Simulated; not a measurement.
# I6Eu2, PBE: a self-consistent calculation at fixed positions

Program: an electronic-structure code (development build), plane waves with its own PAW datasets. The cell is a known structure type with other elements put in, then strained and with its atoms displaced. It was generated, and needn't be a real material.

## Input

Lengths are in Å, energies in eV and positions fractional. Keys for the starting density, mixing and convergence are left out.

```yaml
crystal:
  lattice:
    - [7.958154, -0.05408, -0.039998]
    - [-4.025912, 6.513262, 0.108809]
    - [-4.031874, 2.284453, 6.875646]
  atoms:
    - { symbol: I, position: [0.054148, 0.545351, 0.265424], spin: 0.0 }
    - { symbol: I, position: [0.396314, 0.226478, 0.243371], spin: 0.0 }
    - { symbol: I, position: [0.762724, 0.943186, 0.241098], spin: 0.0 }
    - { symbol: I, position: [0.94583, 0.438599, 0.736351], spin: 0.0 }
    - { symbol: I, position: [0.596576, 0.739307, 0.764812], spin: 0.0 }
    - { symbol: I, position: [0.234519, 0.072747, 0.754239], spin: 0.0 }
    - { symbol: Eu, position: [0.177856, 0.859747, 0.499255], spin: 7.0 }
    - { symbol: Eu, position: [0.829244, 0.15205, 0.523424], spin: 7.0 }
kpoints:
  mp_grid: { grid: [3, 3, 3], shift: [0.5, 0.5, 0.5] }
magnetization:
  spin_polarized: true
scf:
  occupations: { method: gaussian, width: 0.164 }
  lower_state_search: "off"
hamiltonian:
  pseudopotentials: { kind: paw }
  xc: pbe
total_charge: -2
basis:
  ecutwfc: 420
```

## Result

- Free energy: -62608.4942 eV per cell, -7826.0618 eV per atom (its zero depends on the PAW datasets)
- Energy extrapolated to zero smearing: -62608.4941 eV per cell
- Valence electrons: 138
- k-points at the start of the run: 14
- Spin: collinear
- Total spin moment of the cell: about 14.0 μB

Electrons near each atom are the smooth valence density's integral over a sphere (radii in Å: I 1.40, Eu 1.40). The spheres may overlap, only waves up to 11 Å⁻¹ are summed, and the values aren't ionic charges. The spin moments are the program's own, from other spheres that don't overlap.

| Atom | Electrons | Spin moment, μB |
|---|---|---|
| I 1 | 15.24 | -0.02 |
| I 2 | 15.25 | -0.02 |
| I 3 | 15.21 | -0.02 |
| I 4 | 15.26 | -0.02 |
| I 5 | 15.22 | -0.02 |
| I 6 | 15.23 | -0.02 |
| Eu 7 | 15.00 | 6.79 |
| Eu 8 | 15.01 | 6.81 |

Long-wave Fourier components of the smooth valence density, as its integral over the cell times exp(-iG·r), in electrons:

| h k l | d, Å | Re | Im |
|---|---|---|---|
| 0 0 1 | 6.824 | -29.0 | 2.04 |
| 1 -1 -1 | 6.520 | 17.2 | -1.59 |
| 1 0 0 | 6.413 | 20.0 | -0.79 |
| 0 1 0 | 6.133 | 17.8 | -3.26 |
| 1 -1 0 | 5.618 | -11.1 | 0.76 |
| 1 0 -1 | 5.615 | -17.0 | 0.45 |
| 0 1 1 | 5.547 | -19.2 | -0.59 |
| 1 -1 -2 | 4.141 | -13.6 | -3.17 |
| 1 0 1 | 4.087 | -14.2 | 1.91 |
| 2 -1 -1 | 3.979 | -7.11 | 1.40 |
| 0 1 -1 | 3.965 | -6.10 | 3.01 |
| 1 -2 -1 | 3.821 | -12.2 | 4.33 |
| 1 1 0 | 3.776 | -18.4 | -3.96 |
| 0 1 2 | 3.506 | 6.12 | -0.91 |

This state isn't known to be the ground state.
